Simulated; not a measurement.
# Zn2Yb2S4, PBE: a self-consistent calculation at fixed positions

Program: an electronic-structure code (development build), plane waves with its own PAW datasets. The cell is a known structure type with other elements put in, at an estimated volume. It was generated, and needn't be a real material.

## Input

Lengths are in Å, energies in eV and positions fractional. Keys for the starting density, mixing and convergence are left out.

```yaml
crystal:
  lattice:
    - [0.0, 5.26745758, 0.0]
    - [5.26745758, 0.0, 0.0]
    - [2.63372929, 2.63372929, -5.80394037]
  atoms:
    - { symbol: Zn, position: [0.5, 0.5, 0.0] }
    - { symbol: Zn, position: [0.25, 0.75, 0.5] }
    - { symbol: Yb, position: [0.0, 0.0, 0.0] }
    - { symbol: Yb, position: [0.75, 0.25, 0.5] }
    - { symbol: S, position: [0.29, 0.29, 0.42] }
    - { symbol: S, position: [0.04, 0.54, 0.92] }
    - { symbol: S, position: [0.46, 0.96, 0.08] }
    - { symbol: S, position: [0.71, 0.71, 0.58] }
kpoints:
  mp_grid: { grid: [4, 4, 3], shift: [0.5, 0.5, 0.0] }
magnetization:
  spin_polarized: true
scf:
  occupations: { method: gaussian, width: 0.0611 }
hamiltonian:
  pseudopotentials: { kind: paw }
  xc: pbe
basis:
  ecutwfc: 420
```

## Result

- Free energy: -37845.1637 eV per cell, -4730.6455 eV per atom (its zero depends on the PAW datasets)
- Energy extrapolated to zero smearing: -37845.1636 eV per cell
- Valence electrons: 96
- k-points at the start of the run: 16
- Spin: collinear, with every site's spin moment under 0.01 μB

Electrons near each atom are the smooth valence density's integral over a sphere (radii in Å: Zn 1.40, Yb 1.40, S 1.32). The spheres may overlap, only waves up to 11 Å⁻¹ are summed, and the values aren't ionic charges.

| Atom | Electrons |
|---|---|
| Zn 1 | 11.12 |
| Zn 2 | 11.12 |
| Yb 3 | 22.16 |
| Yb 4 | 22.16 |
| S 5 | 5.42 |
| S 6 | 5.42 |
| S 7 | 5.42 |
| S 8 | 5.42 |

Long-wave Fourier components of the smooth valence density, as its integral over the cell times exp(-iG·r), in electrons:

| h k l | d, Å | Re | Im |
|---|---|---|---|
| 0 1 1 | 4.797 | 7.76 | 7.76 |
| 1 0 1 | 4.797 | 7.76 | -7.76 |
| 0 1 0 | 4.797 | 7.76 | -7.76 |
| 1 0 0 | 4.797 | 7.76 | 7.76 |
| 1 1 2 | 3.135 | 40.9 | 0.00 |
| 1 -1 1 | 3.135 | 40.9 | 0.00 |
| 1 -1 -1 | 3.135 | 40.9 | 0.00 |
| 1 1 0 | 3.135 | 40.9 | 0.00 |
| 0 1 2 | 3.118 | 12.3 | -12.3 |
| 1 0 2 | 3.118 | 12.3 | 12.3 |
| 0 1 -1 | 3.118 | 12.3 | 12.3 |
| 1 0 -1 | 3.118 | 12.3 | -12.3 |
| 0 0 2 | 2.902 | 54.7 | 0.00 |
| 0 2 1 | 2.634 | 54.0 | 0.00 |

This state isn't known to be the ground state.
